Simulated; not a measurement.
# Fe6Ge6Mg, PBE: a self-consistent calculation at fixed positions

Program: an electronic-structure code (development build), plane waves with its own PAW datasets. The cell matches entry 1535623 of the Crystallography Open Database, at 0.999 times its volume per atom.

## Input

Lengths are in Å, energies in eV and positions fractional. Keys for the starting density, mixing and convergence are left out.

```yaml
crystal:
  lattice:
    - [2.532385, 4.386219, 0.0]
    - [-2.532385, 4.386219, 0.0]
    - [0.0, 0.0, 8.04146]
  atoms:
    - { symbol: Fe, position: [0.5, 0.5, 0.2496] }
    - { symbol: Fe, position: [0.5, 0.0, 0.2496] }
    - { symbol: Fe, position: [0.0, 0.5, 0.2496] }
    - { symbol: Fe, position: [0.0, 0.5, 0.7504] }
    - { symbol: Fe, position: [0.5, 0.0, 0.7504] }
    - { symbol: Fe, position: [0.5, 0.5, 0.7504] }
    - { symbol: Ge, position: [0.3333, 0.3334, 0.0] }
    - { symbol: Ge, position: [0.6666, 0.6667, 0.0] }
    - { symbol: Mg, position: [0.0, 0.0, 0.0] }
    - { symbol: Ge, position: [0.0, 0.0, 0.3408] }
    - { symbol: Ge, position: [0.0, 0.0, 0.6592] }
    - { symbol: Ge, position: [0.3333, 0.3334, 0.5] }
    - { symbol: Ge, position: [0.6666, 0.6667, 0.5] }
kpoints:
  mp_grid: { grid: [4, 4, 3], shift: [0.0, 0.0, 0.0] }
magnetization:
  spin_polarized: false
scf:
  occupations: { method: fermi_dirac }
  lower_state_search: "off"
hamiltonian:
  pseudopotentials: { kind: paw }
  xc: pbe
basis:
  ecutwfc: 420
```

## Result

- Free energy: -54577.4004 eV per cell, -4198.2616 eV per atom (its zero depends on the PAW datasets)
- Energy extrapolated to zero smearing: -54577.0400 eV per cell
- Valence electrons: 190
- k-points at the start of the run: 14
- Spin: not polarised

Electrons near each atom are the smooth valence density's integral over a sphere (radii in Å: Fe 1.40, Ge 1.40, Mg 1.40). The spheres may overlap, only waves up to 11 Å⁻¹ are summed, and the values aren't ionic charges.

| Atom | Electrons |
|---|---|
| Fe 1 | 16.11 |
| Fe 2 | 16.11 |
| Fe 3 | 16.11 |
| Fe 4 | 16.11 |
| Fe 5 | 16.11 |
| Fe 6 | 16.11 |
| Ge 7 | 13.30 |
| Ge 8 | 13.30 |
| Mg 9 | 8.94 |
| Ge 10 | 13.09 |
| Ge 11 | 13.09 |
| Ge 12 | 13.27 |
| Ge 13 | 13.27 |

Long-wave Fourier components of the smooth valence density, as its integral over the cell times exp(-iG·r), in electrons:

| h k l | d, Å | Re | Im |
|---|---|---|---|
| 0 0 1 | 8.041 | -4.62 | 0.00 |
| 0 1 0 | 4.386 | -18.9 | 0.01 |
| 1 0 0 | 4.386 | -18.9 | -0.01 |
| 1 1 0 | 4.386 | -18.9 | 0.00 |
| 0 0 2 | 4.021 | -35.8 | 0.00 |
| 0 1 1 | 3.851 | -4.09 | 0.00 |
| 0 1 -1 | 3.851 | -4.09 | 0.00 |
| 1 0 1 | 3.851 | -4.09 | 0.00 |
| 1 0 -1 | 3.851 | -4.09 | 0.00 |
| 1 1 1 | 3.851 | -4.09 | 0.00 |
| 1 1 -1 | 3.851 | -4.09 | 0.00 |
| 0 1 2 | 2.964 | 2.64 | 0.01 |
| 0 1 -2 | 2.964 | 2.64 | 0.01 |
| 1 0 2 | 2.964 | 2.64 | -0.01 |

This state isn't known to be the ground state.
